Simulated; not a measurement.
# MnCl2, a composed functional: a self-consistent calculation at fixed positions

Program: an electronic-structure code (development build), plane waves with its own PAW datasets. The cell is a known structure type with other elements put in, at an estimated volume. It was generated, and needn't be a real material.

## Input

Lengths are in Å, energies in eV and positions fractional. Keys for the starting density, mixing and convergence are left out.

```yaml
crystal:
  lattice:
    - [1.80497009, 3.12629693, 0.0]
    - [-1.80497009, 3.12629693, 0.0]
    - [0.0, -2.08419796, 5.82361261]
  atoms:
    - { symbol: Mn, position: [0.0, 0.0, 0.0], spin: 4.5 }
    - { symbol: Cl, position: [0.58793, 0.58794, 0.7638], spin: 0.0 }
    - { symbol: Cl, position: [0.41207, 0.41206, 0.2362], spin: 0.0 }
kpoints:
  mp_grid: { grid: [4, 4, 2], shift: [0, 0, 0] }
magnetization:
  spin_polarized: true
scf:
  occupations: { method: fermi_dirac, width: 0.086 }
hamiltonian:
  pseudopotentials: { kind: paw }
  xc:
    exchange: pbe
    correlation: pbe
    exx: { coeff: 0.351, omega: 0.102 }
basis:
  ecutwfc: 420
```

## Result

The hybrid ran on the mesh above. Its free energy and density were then corrected to a 6×6×3 mesh, by adding the change that a PBE run showed between the two meshes.

- Free energy: -6063.8282 eV per cell, -2021.2761 eV per atom (its zero depends on the PAW datasets)
- Valence electrons: 29
- k-points at the start of the run: 14
- Spin: collinear
- Total spin moment of the cell: about 5.0 μB

Electrons near each atom are the smooth valence density's integral over a sphere (radii in Å: Mn 1.40, Cl 1.28). The spheres may overlap, only waves up to 11 Å⁻¹ are summed, and the values aren't ionic charges. The spin moments are the program's own, from other spheres that don't overlap.

| Atom | Electrons | Spin moment, μB |
|---|---|---|
| Mn 1 | 13.95 | 4.50 |
| Cl 2 | 6.33 | 0.09 |
| Cl 3 | 6.33 | 0.09 |

Long-wave Fourier components of the smooth valence density, as its integral over the cell times exp(-iG·r), in electrons:

| h k l | d, Å | Re | Im |
|---|---|---|---|
| 0 0 1 | 5.824 | 14.2 | 0.00 |
| 1 0 0 | 3.077 | 4.22 | 0.00 |
| 0 1 0 | 3.077 | 4.22 | 0.00 |
| 1 1 -1 | 3.077 | 4.22 | 0.00 |
| 1 0 -1 | 2.943 | 13.2 | 0.00 |
| 0 1 -1 | 2.943 | 13.2 | 0.00 |
| 1 1 0 | 2.943 | 13.2 | 0.00 |
| 0 0 2 | 2.912 | 3.55 | 0.00 |
| 0 1 1 | 2.542 | 6.03 | 0.00 |
| 1 0 1 | 2.542 | 6.03 | 0.00 |
| 1 1 -2 | 2.542 | 6.03 | 0.00 |
| 1 0 -2 | 2.330 | 12.8 | 0.00 |
| 0 1 -2 | 2.330 | 12.8 | 0.00 |
| 1 1 1 | 2.330 | 12.8 | 0.00 |

This state isn't known to be the ground state.
